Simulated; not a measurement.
# IOsBi2O4, HSE06: a self-consistent calculation at fixed positions

Program: an electronic-structure code (development build), plane waves with its own PAW datasets. The cell is a known structure type with other elements put in, at an estimated volume. It was generated, and needn't be a real material.

## Input

Lengths are in Å, energies in eV and positions fractional. Keys for the starting density, mixing and convergence are left out.

```yaml
crystal:
  lattice:
    - [3.82416, 0.0, 0.0]
    - [0.0, 3.82416, 0.0]
    - [0.0, 0.0, 9.422729]
  atoms:
    - { symbol: I, position: [0.0, 0.0, 0.5] }
    - { symbol: Os, position: [0.0, 0.0, 0.0] }
    - { symbol: Bi, position: [0.5, 0.5, 0.7429] }
    - { symbol: Bi, position: [0.5, 0.5, 0.2571] }
    - { symbol: O, position: [0.5, 0.0, 0.862] }
    - { symbol: O, position: [0.0, 0.5, 0.862] }
    - { symbol: O, position: [0.5, 0.0, 0.138] }
    - { symbol: O, position: [0.0, 0.5, 0.138] }
kpoints:
  mp_grid: { grid: [3, 3, 1], shift: [0, 0, 0] }
magnetization:
  spin_polarized: false
scf:
  occupations: { method: fermi_dirac, width: 0.0516 }
hamiltonian:
  pseudopotentials: { kind: paw }
  xc: hse06
basis:
  ecutwfc: 420
```

## Result

The hybrid ran on the mesh above. Its free energy and density were then corrected to a 5×5×2 mesh, by adding the change that a PBE run showed between the two meshes.

- Free energy: -45966.9624 eV per cell, -5745.8703 eV per atom (its zero depends on the PAW datasets)
- Valence electrons: 87
- k-points at the start of the run: 3
- Spin: not polarised

Electrons near each atom are the smooth valence density's integral over a sphere (radii in Å: I 1.40, Os 1.40, Bi 1.40, O 0.95). The spheres may overlap, only waves up to 11 Å⁻¹ are summed, and the values aren't ionic charges.

| Atom | Electrons |
|---|---|
| I 1 | 15.16 |
| Os 2 | 14.29 |
| Bi 3 | 12.76 |
| Bi 4 | 12.76 |
| O 5 | 5.67 |
| O 6 | 5.67 |
| O 7 | 5.67 |
| O 8 | 5.67 |

Long-wave Fourier components of the smooth valence density, as its integral over the cell times exp(-iG·r), in electrons:

| h k l | d, Å | Re | Im |
|---|---|---|---|
| 0 0 1 | 9.423 | 12.8 | 0.00 |
| 0 0 2 | 4.711 | 0.42 | 0.00 |
| 0 1 0 | 3.824 | 3.74 | 0.00 |
| 1 0 0 | 3.824 | 3.74 | 0.00 |
| 0 1 1 | 3.543 | -0.24 | 0.00 |
| 0 1 -1 | 3.543 | -0.24 | 0.00 |
| 1 0 1 | 3.543 | -0.24 | 0.00 |
| 1 0 -1 | 3.543 | -0.24 | 0.00 |
| 0 0 3 | 3.141 | -14.7 | 0.00 |
| 0 1 2 | 2.969 | 34.3 | 0.00 |
| 0 1 -2 | 2.969 | 34.3 | 0.00 |
| 1 0 2 | 2.969 | 34.3 | 0.00 |
| 1 0 -2 | 2.969 | 34.3 | 0.00 |
| 1 1 0 | 2.704 | 14.6 | 0.00 |

This state isn't known to be the ground state.
